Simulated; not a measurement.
# GaMn3N, a composed functional: a self-consistent calculation at fixed positions

Program: an electronic-structure code (development build), plane waves with its own PAW datasets. The cell is strained, with displaced atoms. It was generated, and needn't be a real material.

## Input

Lengths are in Å, energies in eV and positions fractional. Keys for the starting density, mixing and convergence are left out.

```yaml
crystal:
  lattice:
    - [3.90272, 0.014104, 0.017443]
    - [0.014104, 3.946676, 0.024761]
    - [0.017443, 0.024761, 3.942365]
  atoms:
    - { symbol: Ga, position: [0.016682, 0.004394, 0.006638], spin: 0.0 }
    - { symbol: Mn, position: [0.999475, 0.48706, 0.50895], spin: -4.5 }
    - { symbol: Mn, position: [0.507676, 0.985275, 0.490026], spin: 4.5 }
    - { symbol: Mn, position: [0.500156, 0.502883, 0.980208], spin: 4.5 }
    - { symbol: "N", position: [0.490809, 0.490659, 0.496188], spin: 0.0 }
kpoints:
  mp_grid: { grid: [5, 5, 5], shift: [0, 0, 0] }
magnetization:
  spin_polarized: true
scf:
  occupations: { method: gaussian, width: 0.0133 }
hamiltonian:
  pseudopotentials: { kind: paw }
  xc:
    exchange: pbe
    correlation: pbe
    exx: [{ coeff: 0.264, omega: 0.649 }, { coeff: 0.05 }]
basis:
  ecutwfc: 420
```

## Result

- Free energy: -15862.4579 eV per cell, -3172.4916 eV per atom (its zero depends on the PAW datasets)
- Energy extrapolated to zero smearing: -15862.4579 eV per cell
- Valence electrons: 63
- k-points at the start of the run: 63
- Spin: collinear
- Total spin moment of the cell: about 3.7 μB

Electrons near each atom are the smooth valence density's integral over a sphere (radii in Å: Ga 1.40, Mn 1.40, N 1.02). The spheres may overlap, only waves up to 11 Å⁻¹ are summed, and the values aren't ionic charges. The spin moments are the program's own, from other spheres that don't overlap.

| Atom | Electrons | Spin moment, μB |
|---|---|---|
| Ga 1 | 12.23 | -0.08 |
| Mn 2 | 14.87 | -3.22 |
| Mn 3 | 14.79 | 3.30 |
| Mn 4 | 14.82 | 3.25 |
| N 5 | 5.24 | -0.03 |

Long-wave Fourier components of the smooth valence density, as the integral over the cell of the density times exp(-iG·r), in electrons:

| h k l | d, Å | Re | Im |
|---|---|---|---|
| 0 1 0 | 3.946 | -5.52 | -0.17 |
| 0 0 1 | 3.942 | -5.57 | 0.88 |
| 1 0 0 | 3.902 | -5.49 | -0.69 |
| 0 1 1 | 2.807 | 2.15 | -2.71 |
| 1 0 1 | 2.786 | 2.01 | -1.56 |
| 1 1 0 | 2.785 | 1.97 | -2.25 |
| 0 1 -1 | 2.772 | 2.00 | 2.71 |
| 1 -1 0 | 2.765 | 2.11 | 1.66 |
| 1 0 -1 | 2.761 | 2.02 | -0.88 |
| 1 1 1 | 2.291 | 30.4 | 0.36 |
| 1 -1 -1 | 2.266 | 30.1 | -3.01 |
| 1 -1 1 | 2.261 | 30.1 | -1.55 |
| 1 1 -1 | 2.258 | 30.1 | -1.11 |
| 0 2 0 | 1.973 | 31.0 | 2.17 |

This state isn't known to be the ground state.
